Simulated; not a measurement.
# Cl2Ce2Br2, PBE: a self-consistent calculation at fixed positions

Program: an electronic-structure code (development build), plane waves with its own PAW datasets. The cell is a known structure type with other elements put in, then strained and with its atoms displaced. It was generated, and needn't be a real material.

## Input

Lengths are in Å, energies in eV and positions fractional. Keys for the starting density, mixing and convergence are left out.

```yaml
crystal:
  lattice:
    - [4.581522, -0.033416, -0.077878]
    - [-0.033416, 4.503384, 0.032537]
    - [-0.130612, 0.054569, 7.601313]
  atoms:
    - { symbol: Cl, position: [0.229073, 0.250048, 0.612803] }
    - { symbol: Cl, position: [0.717958, 0.7134, 0.375669] }
    - { symbol: Ce, position: [0.267273, 0.273311, 0.182859], spin: 1.0 }
    - { symbol: Ce, position: [0.740336, 0.753899, 0.842908], spin: 1.0 }
    - { symbol: Br, position: [0.241819, 0.762076, 0.005988] }
    - { symbol: Br, position: [0.777066, 0.24104, 0.008727] }
kpoints:
  mp_grid: { grid: [4, 4, 3], shift: [0.5, 0.0, 0.5] }
magnetization:
  spin_polarized: true
scf:
  occupations: { method: fermi_dirac }
hamiltonian:
  pseudopotentials: { kind: paw }
  xc: pbe
basis:
  ecutwfc: 420
```

## Result

- Free energy: -20881.7787 eV per cell, -3480.2964 eV per atom (its zero depends on the PAW datasets)
- Energy extrapolated to zero smearing: -20881.5801 eV per cell
- Valence electrons: 52
- k-points at the start of the run: 24
- Spin: collinear
- Total spin moment of the cell: about 3.4 μB

Electrons near each atom are the smooth valence density's integral over a sphere (radii in Å: Cl 1.28, Ce 1.40, Br 1.40). The spheres may overlap, only waves up to 11 Å⁻¹ are summed, and the values aren't ionic charges. The spin moments are the program's own, from other spheres that don't overlap.

| Atom | Electrons | Spin moment, μB |
|---|---|---|
| Cl 1 | 6.15 | 0.01 |
| Cl 2 | 6.17 | 0.01 |
| Ce 3 | 9.64 | 1.18 |
| Ce 4 | 9.70 | 1.17 |
| Br 5 | 6.63 | 0.04 |
| Br 6 | 6.63 | 0.04 |

Long-wave Fourier components of the smooth valence density, as its integral over the cell times exp(-iG·r), in electrons:

| h k l | d, Å | Re | Im |
|---|---|---|---|
| 0 0 1 | 7.597 | 12.5 | -1.68 |
| 1 0 0 | 4.579 | -0.62 | -0.10 |
| 0 1 0 | 4.503 | -1.53 | -0.07 |
| 1 0 -1 | 3.982 | 5.72 | -0.19 |
| 0 1 1 | 3.898 | -4.11 | 3.06 |
| 1 0 1 | 3.864 | -4.35 | 2.51 |
| 0 1 -1 | 3.850 | 5.98 | -0.47 |
| 0 0 2 | 3.799 | 2.36 | 0.38 |
| 1 -1 0 | 3.234 | 11.9 | 1.38 |
| 1 1 0 | 3.188 | -11.1 | -1.43 |
| 1 -1 -1 | 3.013 | -5.72 | 0.66 |
| 1 0 -2 | 2.974 | 15.8 | 1.83 |
| 1 1 -1 | 2.954 | 5.49 | 1.42 |
| 1 -1 1 | 2.940 | -6.44 | -0.03 |

This state isn't known to be the ground state. An open f shell has many self-consistent states, and a run often ends in a higher one.
